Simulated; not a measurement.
# BaP2O8Hf, PBE: a self-consistent calculation at fixed positions

Program: an electronic-structure code (development build), plane waves with its own PAW datasets. The cell is a slab in vacuum. It was generated, and needn't be a real material.

## Input

Lengths are in Å, energies in eV and positions fractional. Keys for the starting density, mixing and convergence are left out.

```yaml
crystal:
  lattice:
    - [5.138058, 0.0, 0.0]
    - [0.002214, 7.737745, 0.0]
    - [0.0, 0.0, 19.07875307]
  atoms:
    - { symbol: Ba, position: [0.748788, 0.001429, 0.50422434] }
    - { symbol: P, position: [0.246114, 0.728066, 0.57971335] }
    - { symbol: P, position: [0.250956, 0.266593, 0.42264] }
    - { symbol: O, position: [0.245379, 0.931833, 0.57889496] }
    - { symbol: O, position: [0.240852, 0.072715, 0.42436353] }
    - { symbol: Hf, position: [0.742575, 0.499751, 0.50240728] }
    - { symbol: O, position: [0.010312, 0.664906, 0.54092907] }
    - { symbol: O, position: [0.745432, 0.663206, 0.41953086] }
    - { symbol: O, position: [0.481581, 0.666338, 0.54150685] }
    - { symbol: O, position: [0.746218, 0.330984, 0.58046914] }
    - { symbol: O, position: [0.488683, 0.333171, 0.46077937] }
    - { symbol: O, position: [0.016899, 0.337007, 0.46074845] }
kpoints:
  mp_grid: { grid: [4, 3, 1], shift: [0.0, 0.5, 0.0] }
magnetization:
  spin_polarized: false
scf:
  occupations: { method: fermi_dirac }
hamiltonian:
  pseudopotentials: { kind: paw }
  xc: pbe
basis:
  ecutwfc: 420
```

## Result

- Free energy: -27724.7874 eV per cell, -2310.3989 eV per atom (its zero depends on the PAW datasets)
- Energy extrapolated to zero smearing: -27724.6745 eV per cell
- Valence electrons: 94
- k-points at the start of the run: 7
- Spin: not polarised

Electrons near each atom are the smooth valence density's integral over a sphere (radii in Å: Ba 1.40, P 1.39, O 0.95, Hf 1.40). The spheres may overlap, only waves up to 11 Å⁻¹ are summed, and the values aren't ionic charges.

| Atom | Electrons |
|---|---|
| Ba 1 | 7.27 |
| P 2 | 8.49 |
| P 3 | 8.72 |
| O 4 | 5.74 |
| O 5 | 5.83 |
| Hf 6 | 24.77 |
| O 7 | 5.97 |
| O 8 | 5.47 |
| O 9 | 5.99 |
| O 10 | 5.51 |
| O 11 | 5.96 |
| O 12 | 5.95 |

Long-wave Fourier components of the smooth valence density, as its integral over the cell times exp(-iG·r), in electrons:

| h k l | d, Å | Re | Im |
|---|---|---|---|
| 0 0 1 | 19.079 | -87.9 | 0.96 |
| 0 0 2 | 9.539 | 71.4 | -1.67 |
| 0 1 0 | 7.738 | -24.0 | -0.35 |
| 0 1 1 | 7.170 | 18.1 | 0.35 |
| 0 1 -1 | 7.170 | 29.7 | 0.45 |
| 0 0 3 | 6.360 | -49.5 | 2.00 |
| 0 1 2 | 6.009 | -12.8 | -0.34 |
| 0 1 -2 | 6.009 | -34.1 | -0.70 |
| 1 0 0 | 5.138 | -0.80 | 20.1 |
| 1 0 1 | 4.961 | 0.49 | -20.6 |
| 1 0 -1 | 4.961 | 1.13 | -20.5 |
| 0 1 3 | 4.913 | 8.65 | 0.21 |
| 0 1 -3 | 4.913 | 36.7 | 1.06 |
| 0 0 4 | 4.770 | 27.8 | -1.99 |

This state isn't known to be the ground state.
